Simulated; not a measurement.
# GaBe, r2SCAN: a self-consistent calculation at fixed positions

Program: an electronic-structure code (development build), plane waves with its own PAW datasets. The cell is a known structure type with other elements put in, at an estimated volume. It was generated, and needn't be a real material.

## Input

Lengths are in Å, energies in eV and positions fractional. Keys for the starting density, mixing and convergence are left out.

```yaml
crystal:
  lattice:
    - [2.821475, 0.0, 0.0]
    - [0.0, 2.821475, 0.0]
    - [0.0, 0.0, 2.821475]
  atoms:
    - { symbol: Ga, position: [0.5, 0.5, 0.5] }
    - { symbol: Be, position: [0.0, 0.0, 0.0] }
kpoints:
  mp_grid: { grid: [6, 6, 6], shift: [0.5, 0.5, 0.5] }
magnetization:
  spin_polarized: false
scf:
  occupations: { method: fermi_dirac }
  lower_state_search: "off"
hamiltonian:
  pseudopotentials: { kind: paw }
  xc: r2scan
basis:
  ecutwfc: 500
```

## Result

- Free energy: -3882.5840 eV per cell, -1941.2920 eV per atom (its zero depends on the PAW datasets)
- Energy extrapolated to zero smearing: -3882.5692 eV per cell
- Valence electrons: 15
- k-points at the start of the run: 10
- Spin: not polarised

Electrons near each atom are the smooth valence density's integral over a sphere (radii in Å: Ga 1.40, Be 1.31). The spheres may overlap, only waves up to 11 Å⁻¹ are summed, and the values aren't ionic charges.

| Atom | Electrons |
|---|---|
| Ga 1 | 12.34 |
| Be 2 | 2.12 |

Long-wave Fourier components of the smooth valence density, as its integral over the cell times exp(-iG·r), in electrons:

| h k l | d, Å | Re | Im |
|---|---|---|---|
| 0 0 1 | 2.821 | -8.32 | 0.00 |
| 0 1 0 | 2.821 | -8.32 | 0.00 |
| 1 0 0 | 2.821 | -8.32 | 0.00 |
| 0 1 1 | 1.995 | 6.90 | 0.00 |
| 0 1 -1 | 1.995 | 6.90 | 0.00 |
| 1 0 1 | 1.995 | 6.90 | 0.00 |
| 1 0 -1 | 1.995 | 6.90 | 0.00 |
| 1 1 0 | 1.995 | 6.90 | 0.00 |
| 1 -1 0 | 1.995 | 6.90 | 0.00 |
| 1 1 1 | 1.629 | -5.89 | 0.00 |
| 1 1 -1 | 1.629 | -5.89 | 0.00 |
| 1 -1 1 | 1.629 | -5.89 | 0.00 |
| 1 -1 -1 | 1.629 | -5.89 | 0.00 |
| 0 0 2 | 1.411 | 4.99 | 0.00 |

This state isn't known to be the ground state.
